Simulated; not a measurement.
# IrAlF4, PBE with spin-orbit coupling: a self-consistent calculation at fixed positions

Program: an electronic-structure code (development build), plane waves with its own PAW datasets. The cell is a known structure type with other elements put in, then strained and with its atoms displaced. It was generated, and needn't be a real material.

## Input

Lengths are in Å, energies in eV and positions fractional. Keys for the starting density, mixing and convergence are left out.

```yaml
crystal:
  lattice:
    - [3.455381, -0.010931, 0.028589]
    - [-0.010931, 3.432796, -0.014379]
    - [0.050447, -0.025372, 6.118656]
  atoms:
    - { symbol: Ir, position: [0.006504, 0.992998, 0.012649], spin: 1, spin_axis: [0.00824, -0.00415, 0.99996] }
    - { symbol: Al, position: [0.508648, 0.490451, 0.49634] }
    - { symbol: F, position: [0.492382, 0.01299, 0.506794] }
    - { symbol: F, position: [0.967547, 0.471846, 0.520289] }
    - { symbol: F, position: [0.505033, 0.477631, 0.224009] }
    - { symbol: F, position: [0.500365, 0.496951, 0.79423] }
kpoints:
  mp_grid: { grid: [5, 5, 3], shift: [0.5, 0.5, 0.0] }
magnetization:
  noncollinear: true
  spin_orbit: true
scf:
  occupations: { method: cold, width: 0.1448 }
hamiltonian:
  pseudopotentials: { kind: paw_fr }
  xc: pbe
basis:
  ecutwfc: 420
```

## Result

- Free energy: -15736.7270 eV per cell, -2622.7878 eV per atom (its zero depends on the PAW datasets)
- Energy extrapolated to zero smearing: -15736.7289 eV per cell
- Valence electrons: 48
- k-points at the start of the run: 75
- Spin: spinor wavefunctions
- Total spin moment of the cell: about (-1.0, 1.0, 1.4) μB

Electrons near each atom are the smooth valence density's integral over a sphere (radii in Å: Ir 1.40, Al 1.40, F 0.96). The spheres may overlap, only waves up to 11 Å⁻¹ are summed, and the values aren't ionic charges. The spin moments are the program's own, under a smooth weight round each atom that overlaps its neighbours', so an atom can show some of a neighbour's spin and they needn't add up to the total.

| Atom | Electrons | Spin moment (x, y, z), μB |
|---|---|---|
| Ir 1 | 15.16 | -0.70, 0.72, 0.99 |
| Al 2 | 6.60 | 0.00, 0.01, 0.01 |
| F 3 | 6.90 | 0.00, 0.00, 0.00 |
| F 4 | 6.90 | 0.00, 0.00, 0.00 |
| F 5 | 6.77 | -0.04, 0.04, 0.05 |
| F 6 | 6.71 | -0.04, 0.04, 0.06 |

Long-wave Fourier components of the smooth valence density, as its integral over the cell times exp(-iG·r), in electrons:

| h k l | d, Å | Re | Im |
|---|---|---|---|
| 0 0 1 | 6.118 | 2.41 | -0.22 |
| 1 0 0 | 3.455 | -1.35 | 0.72 |
| 0 1 0 | 3.433 | -1.13 | -2.01 |
| 0 0 2 | 3.059 | 11.3 | -2.29 |
| 1 0 1 | 3.030 | 8.12 | -1.48 |
| 0 1 -1 | 3.004 | 8.27 | 2.89 |
| 1 0 -1 | 2.987 | 8.03 | -1.08 |
| 0 1 1 | 2.983 | 7.28 | 0.60 |
| 1 -1 0 | 2.443 | 7.84 | -2.43 |
| 1 1 0 | 2.428 | 8.25 | -1.02 |
| 1 0 2 | 2.309 | 15.4 | -2.59 |
| 0 1 -2 | 2.293 | 15.7 | 1.19 |
| 1 -1 1 | 2.282 | 17.5 | -1.38 |
| 0 1 2 | 2.274 | 15.0 | -1.56 |

This state isn't known to be the ground state.
